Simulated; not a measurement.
# F10NaAgSi2, PBE: a self-consistent calculation at fixed positions

Program: an electronic-structure code (development build), plane waves with its own PAW datasets. The cell is a crystal's, with a point defect. It was generated, and needn't be a real material.

## Input

Lengths are in Å, energies in eV and positions fractional. Keys for the starting density, mixing and convergence are left out.

```yaml
crystal:
  lattice:
    - [7.069565, 0.064182, 0.094588]
    - [0.064182, 6.668196, 0.17003]
    - [0.056638, 0.101812, 4.18301]
  atoms:
    - { symbol: F, position: [0.301966, 0.597913, 0.191148] }
    - { symbol: F, position: [0.917241, 0.302021, 0.204081] }
    - { symbol: F, position: [0.173802, 0.903392, 0.196116] }
    - { symbol: F, position: [0.580887, 0.201482, 0.211338] }
    - { symbol: F, position: [0.678864, 0.409526, 0.823768] }
    - { symbol: F, position: [0.093904, 0.684, 0.805236] }
    - { symbol: F, position: [0.81843, 0.089362, 0.797091] }
    - { symbol: F, position: [0.400604, 0.814672, 0.788092] }
    - { symbol: F, position: [0.262241, 0.253347, 0.701121] }
    - { symbol: F, position: [0.761136, 0.747617, 0.307956] }
    - { symbol: Na, position: [0.253877, 0.248515, 0.187477] }
    - { symbol: Ag, position: [0.765271, 0.760042, 0.812159] }
    - { symbol: Si, position: [0.238259, 0.747804, 0.023998] }
    - { symbol: Si, position: [0.757588, 0.253897, 0.99786] }
kpoints:
  mp_grid: { grid: [3, 3, 4], shift: [0.5, 0.0, 0.0] }
magnetization:
  spin_polarized: false
scf:
  occupations: { method: fermi_dirac }
  lower_state_search: "off"
hamiltonian:
  pseudopotentials: { kind: paw }
  xc: pbe
basis:
  ecutwfc: 420
```

## Result

- Free energy: -18433.5474 eV per cell, -1316.6820 eV per atom (its zero depends on the PAW datasets)
- Energy extrapolated to zero smearing: -18433.5474 eV per cell
- Valence electrons: 106
- k-points at the start of the run: 19
- Spin: not polarised

Electrons near each atom are the smooth valence density's integral over a sphere (radii in Å: F 0.96, Na 1.40, Ag 1.40, Si 1.40). The spheres may overlap, only waves up to 11 Å⁻¹ are summed, and the values aren't ionic charges.

| Atom | Electrons |
|---|---|
| F 1 | 7.06 |
| F 2 | 6.88 |
| F 3 | 6.99 |
| F 4 | 6.85 |
| F 5 | 6.99 |
| F 6 | 6.91 |
| F 7 | 6.91 |
| F 8 | 6.85 |
| F 9 | 6.70 |
| F 10 | 6.71 |
| Na 11 | 8.55 |
| Ag 12 | 18.13 |
| Si 13 | 13.47 |
| Si 14 | 11.69 |

Long-wave Fourier components of the smooth valence density, as its integral over the cell times exp(-iG·r), in electrons:

| h k l | d, Å | Re | Im |
|---|---|---|---|
| 1 0 0 | 7.067 | 2.60 | 7.75 |
| 0 1 0 | 6.661 | 0.69 | 9.04 |
| 1 1 0 | 4.891 | -5.90 | 4.66 |
| 1 -1 0 | 4.805 | 8.08 | -2.34 |
| 0 0 1 | 4.178 | 23.5 | 7.01 |
| 1 0 1 | 3.639 | -15.3 | 2.04 |
| 0 1 1 | 3.621 | -17.9 | 3.73 |
| 1 0 -1 | 3.556 | 17.4 | 2.23 |
| 2 0 0 | 3.533 | -40.8 | 3.53 |
| 0 1 -1 | 3.463 | 15.8 | 1.45 |
| 0 2 0 | 3.331 | -42.9 | 1.81 |
| 1 1 1 | 3.266 | 4.94 | -5.64 |
| 1 -1 -1 | 3.181 | -3.87 | -6.99 |
| 2 1 0 | 3.145 | -1.34 | -6.45 |

This state isn't known to be the ground state.
